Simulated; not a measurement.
# NOH3, PBE0: a self-consistent calculation at fixed positions

Program: an electronic-structure code (development build), plane waves with its own PAW datasets. The system is an isolated atom, molecule or cluster in a periodic box.

## Input

Lengths are in Å, energies in eV and positions fractional. Keys for the starting density, mixing and convergence are left out.

```yaml
crystal:
  lattice:
    - [9.678557, 0.0, 0.0]
    - [0.0, 8.540444, 0.0]
    - [0.0, 0.0, 8.072322]
  atoms:
    - { symbol: "N", position: [0.533407044, 0.466883311, 0.4530743] }
    - { symbol: O, position: [0.460099227, 0.583454796, 0.440701033] }
    - { symbol: H, position: [0.632436843, 0.485566066, 0.453665144] }
    - { symbol: H, position: [0.501666624, 0.416545204, 0.559298967] }
    - { symbol: H, position: [0.367563157, 0.559791462, 0.453991671] }
kpoints:
  mp_grid: { grid: [1, 1, 1], shift: [0, 0, 0] }
magnetization:
  spin_polarized: false
scf:
  occupations: { method: fermi_dirac, width: 0.0155 }
hamiltonian:
  pseudopotentials: { kind: paw }
  xc: pbe0
basis:
  ecutwfc: 420
```

## Result

- Free energy: -996.0618 eV per cell, -199.2124 eV per atom (its zero depends on the PAW datasets)
- Valence electrons: 14
- k-points at the start of the run: 1
- Spin: not polarised

Electrons near each atom are the smooth valence density's integral over a sphere (radii in Å: N 1.02, O 0.95, H 0.66). The spheres may overlap, only waves up to 11 Å⁻¹ are summed, and the values aren't ionic charges.

| Atom | Electrons |
|---|---|
| N 1 | 6.13 |
| O 2 | 6.36 |
| H 3 | 1.06 |
| H 4 | 1.01 |
| H 5 | 1.18 |

Long-wave Fourier components of the smooth valence density, as its integral over the cell times exp(-iG·r), in electrons:

| h k l | d, Å | Re | Im |
|---|---|---|---|
| 1 0 0 | 9.679 | -12.7 | -0.37 |
| 0 1 0 | 8.540 | -12.1 | 1.73 |
| 0 0 1 | 8.072 | -12.4 | -3.82 |
| 1 1 0 | 6.404 | 12.2 | -1.41 |
| 1 -1 0 | 6.404 | 9.80 | 1.72 |
| 1 0 1 | 6.199 | 11.1 | 3.78 |
| 1 0 -1 | 6.199 | 11.5 | -3.15 |
| 0 1 1 | 5.867 | 11.7 | 1.76 |
| 0 1 -1 | 5.867 | 9.92 | -4.84 |
| 1 1 1 | 5.017 | -11.5 | -2.11 |
| 1 1 -1 | 5.017 | -10.2 | 4.64 |
| 1 -1 1 | 5.017 | -7.76 | -4.11 |
| 1 -1 -1 | 5.017 | -9.72 | 1.08 |
| 2 0 0 | 4.839 | 9.60 | 0.73 |

This state isn't known to be the ground state.
